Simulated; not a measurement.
# Ir6Zr2, r2SCAN: a self-consistent calculation at fixed positions

Program: an electronic-structure code (development build), plane waves with its own PAW datasets. The cell is disordered. It was generated, and needn't be a real material.

## Input

Lengths are in Å, energies in eV and positions fractional. Keys for the starting density, mixing and convergence are left out.

```yaml
crystal:
  lattice:
    - [5.348341, -0.415717, -0.963485]
    - [0.368275, 5.239989, -0.050778]
    - [-0.115165, 0.618487, 4.743877]
  atoms:
    - { symbol: Ir, position: [0.888338, 0.75508, 0.423755] }
    - { symbol: Ir, position: [0.005222, 0.380615, 0.098534] }
    - { symbol: Ir, position: [0.649338, 0.66115, 0.824701] }
    - { symbol: Ir, position: [0.419491, 0.971424, 0.426553] }
    - { symbol: Ir, position: [0.780957, 0.262771, 0.495686] }
    - { symbol: Ir, position: [0.655841, 0.0727, 0.033866] }
    - { symbol: Zr, position: [0.098488, 0.875506, 0.94841] }
    - { symbol: Zr, position: [0.267995, 0.346463, 0.688791] }
kpoints:
  mp_grid: { grid: [4, 4, 4], shift: [0.0, 0.0, 0.0] }
magnetization:
  spin_polarized: false
scf:
  occupations: { method: cold, width: 0.145 }
  lower_state_search: "off"
hamiltonian:
  pseudopotentials: { kind: paw }
  xc: r2scan
basis:
  ecutwfc: 500
```

## Result

- Free energy: -80081.9481 eV per cell, -10010.2435 eV per atom (its zero depends on the PAW datasets)
- Energy extrapolated to zero smearing: -80081.9483 eV per cell
- Valence electrons: 126
- k-points at the start of the run: 36
- Spin: not polarised

Electrons near each atom are the smooth valence density's integral over a sphere (radii in Å: Ir 1.40, Zr 1.40). The spheres may overlap, only waves up to 11 Å⁻¹ are summed, and the values aren't ionic charges.

| Atom | Electrons |
|---|---|
| Ir 1 | 16.27 |
| Ir 2 | 16.40 |
| Ir 3 | 16.39 |
| Ir 4 | 16.28 |
| Ir 5 | 16.32 |
| Ir 6 | 16.53 |
| Zr 7 | 10.33 |
| Zr 8 | 10.29 |

Long-wave Fourier components of the smooth valence density, as the integral over the cell of the density times exp(-iG·r), in electrons:

| h k l | d, Å | Re | Im |
|---|---|---|---|
| 1 0 0 | 5.329 | 5.62 | 24.2 |
| 0 1 0 | 5.216 | 9.31 | -2.37 |
| 0 0 1 | 4.647 | -2.29 | -0.48 |
| 1 0 -1 | 3.934 | 2.39 | 9.56 |
| 1 1 0 | 3.764 | -18.5 | -2.47 |
| 0 1 1 | 3.695 | -7.62 | -10.9 |
| 1 -1 0 | 3.692 | -14.1 | 0.11 |
| 0 1 -1 | 3.281 | 1.63 | 8.69 |
| 1 -1 -1 | 3.280 | 3.07 | -9.56 |
| 1 0 1 | 3.187 | 6.32 | -9.85 |
| 1 1 -1 | 3.018 | -2.43 | -4.05 |
| 1 1 1 | 2.840 | 3.87 | 5.78 |
| 2 0 0 | 2.665 | -2.17 | -1.23 |
| 1 -1 1 | 2.613 | 0.58 | 29.2 |

This state isn't known to be the ground state.
